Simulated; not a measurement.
# InSbTeSe2, PBE: a self-consistent calculation at fixed positions

Program: an electronic-structure code (development build), plane waves with its own PAW datasets. The cell is a crystal's, with a point defect. It was generated, and needn't be a real material.

## Input

Lengths are in Å, energies in eV and positions fractional. Keys for the starting density, mixing and convergence are left out.

```yaml
crystal:
  lattice:
    - [2.08329, 3.634243, -0.000384]
    - [-2.10117, 3.644566, 0.003377]
    - [-0.003032, -2.422137, 10.007477]
  atoms:
    - { symbol: In, position: [0.346373, 0.393182, 0.162603] }
    - { symbol: Sb, position: [0.596517, 0.576506, 0.801512] }
    - { symbol: Te, position: [0.232688, 0.191431, 0.626279] }
    - { symbol: Se, position: [0.807265, 0.787064, 0.345518] }
    - { symbol: Se, position: [0.033768, 0.976185, 0.995666] }
kpoints:
  mp_grid: { grid: [5, 5, 2], shift: [0.0, 0.0, 0.5] }
magnetization:
  spin_polarized: false
scf:
  occupations: { method: fermi_dirac }
  lower_state_search: "off"
hamiltonian:
  pseudopotentials: { kind: paw }
  xc: pbe
basis:
  ecutwfc: 420
```

## Result

- Free energy: -30001.5261 eV per cell, -6000.3052 eV per atom (its zero depends on the PAW datasets)
- Energy extrapolated to zero smearing: -30001.5111 eV per cell
- Valence electrons: 76
- k-points at the start of the run: 25
- Spin: not polarised

Electrons near each atom are the smooth valence density's integral over a sphere (radii in Å: In 1.40, Sb 1.40, Te 1.40, Se 1.40). The spheres may overlap, only waves up to 11 Å⁻¹ are summed, and the values aren't ionic charges.

| Atom | Electrons |
|---|---|
| In 1 | 11.21 |
| Sb 2 | 12.91 |
| Te 3 | 14.00 |
| Se 4 | 14.79 |
| Se 5 | 14.95 |

Long-wave Fourier components of the smooth valence density, as its integral over the cell times exp(-iG·r), in electrons:

| h k l | d, Å | Re | Im |
|---|---|---|---|
| 0 0 1 | 10.008 | 6.90 | 1.38 |
| 0 0 2 | 5.004 | -5.75 | -1.16 |
| 1 1 -1 | 3.613 | 0.69 | -6.11 |
| 0 1 0 | 3.610 | 2.94 | 2.80 |
| 1 0 0 | 3.594 | 4.05 | -3.28 |
| 1 1 0 | 3.538 | -3.39 | 0.70 |
| 0 1 -1 | 3.532 | -6.45 | 2.79 |
| 1 0 -1 | 3.520 | -2.11 | 2.66 |
| 0 0 3 | 3.336 | 14.3 | -0.68 |
| 0 1 1 | 3.274 | 8.87 | -1.08 |
| 1 1 -2 | 3.274 | 10.2 | -3.78 |
| 1 0 1 | 3.259 | 8.63 | -8.89 |
| 1 1 1 | 3.114 | 45.9 | 6.57 |
| 0 1 -2 | 3.107 | 45.1 | -3.31 |

This state isn't known to be the ground state.
